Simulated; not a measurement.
# Hg4Yb2Si4, PBE +U: a self-consistent calculation at fixed positions

Program: an electronic-structure code (development build), plane waves with its own PAW datasets. The cell is a known structure type with other elements put in, at an estimated volume. It was generated, and needn't be a real material.

## Input

Lengths are in Å, energies in eV and positions fractional. Keys for the starting density, mixing and convergence are left out.

```yaml
crystal:
  lattice:
    - [4.56997151, 4.56997151, 0.0]
    - [6.85495726, 2.28498575, -5.35668431]
    - [2.28498575, 6.85495726, -5.35668431]
  atoms:
    - { symbol: Hg, position: [0.25, 0.0, 0.5] }
    - { symbol: Hg, position: [0.75, 0.5, 0.0] }
    - { symbol: Hg, position: [0.25, 0.5, 0.0] }
    - { symbol: Hg, position: [0.75, 0.0, 0.5] }
    - { symbol: Yb, position: [0.0, 0.0, 0.0] }
    - { symbol: Yb, position: [0.5, 0.5, 0.5] }
    - { symbol: Si, position: [0.25, 0.125, 0.125] }
    - { symbol: Si, position: [0.75, 0.625, 0.625] }
    - { symbol: Si, position: [0.25, 0.375, 0.375] }
    - { symbol: Si, position: [0.75, 0.875, 0.875] }
kpoints:
  mp_grid: { grid: [5, 3, 3], shift: [0.0, 0.5, 0.5] }
magnetization:
  spin_polarized: true
scf:
  occupations: { method: fermi_dirac }
hamiltonian:
  pseudopotentials: { kind: paw }
  xc: pbe
  hubbard:
    projectors: all-electron-ortho-atomic
    sites: [{ species: Yb, l: f, u_eff: 3.53 }]
basis:
  ecutwfc: 420
```

## Result

- Free energy: -85386.3143 eV per cell, -8538.6314 eV per atom (its zero depends on the PAW datasets)
- Energy extrapolated to zero smearing: -85386.2644 eV per cell
- Valence electrons: 144
- k-points at the start of the run: 16
- Spin: collinear, with every site's spin moment under 0.01 μB

Electrons near each atom are the smooth valence density's integral over a sphere (radii in Å: Hg 1.40, Yb 1.40, Si 1.40). The spheres may overlap, only waves up to 11 Å⁻¹ are summed, and the values aren't ionic charges.

| Atom | Electrons |
|---|---|
| Hg 1 | 18.76 |
| Hg 2 | 18.76 |
| Hg 3 | 18.76 |
| Hg 4 | 18.76 |
| Yb 5 | 21.97 |
| Yb 6 | 21.97 |
| Si 7 | 3.24 |
| Si 8 | 3.24 |
| Si 9 | 3.24 |
| Si 10 | 3.24 |

Long-wave Fourier components of the smooth valence density, as its integral over the cell times exp(-iG·r), in electrons:

| h k l | d, Å | Re | Im |
|---|---|---|---|
| 0 1 1 | 5.357 | -26.4 | 0.00 |
| 1 0 1 | 4.204 | 32.6 | 0.00 |
| 1 1 0 | 4.204 | 32.6 | 0.00 |
| 1 2 1 | 4.204 | 32.6 | 0.00 |
| 1 1 2 | 4.204 | 32.6 | 0.00 |
| 0 1 -1 | 3.232 | -13.6 | 0.00 |
| 2 2 2 | 3.232 | -13.6 | 0.00 |
| 1 0 -1 | 2.814 | 34.2 | 0.00 |
| 1 3 2 | 2.814 | 34.2 | 0.00 |
| 1 -1 0 | 2.814 | 34.2 | 0.00 |
| 1 2 3 | 2.814 | 34.2 | 0.00 |
| 0 2 0 | 2.767 | 77.8 | 0.00 |
| 2 1 1 | 2.767 | 77.8 | 0.00 |
| 0 0 2 | 2.767 | 77.8 | 0.00 |

This state isn't known to be the ground state.
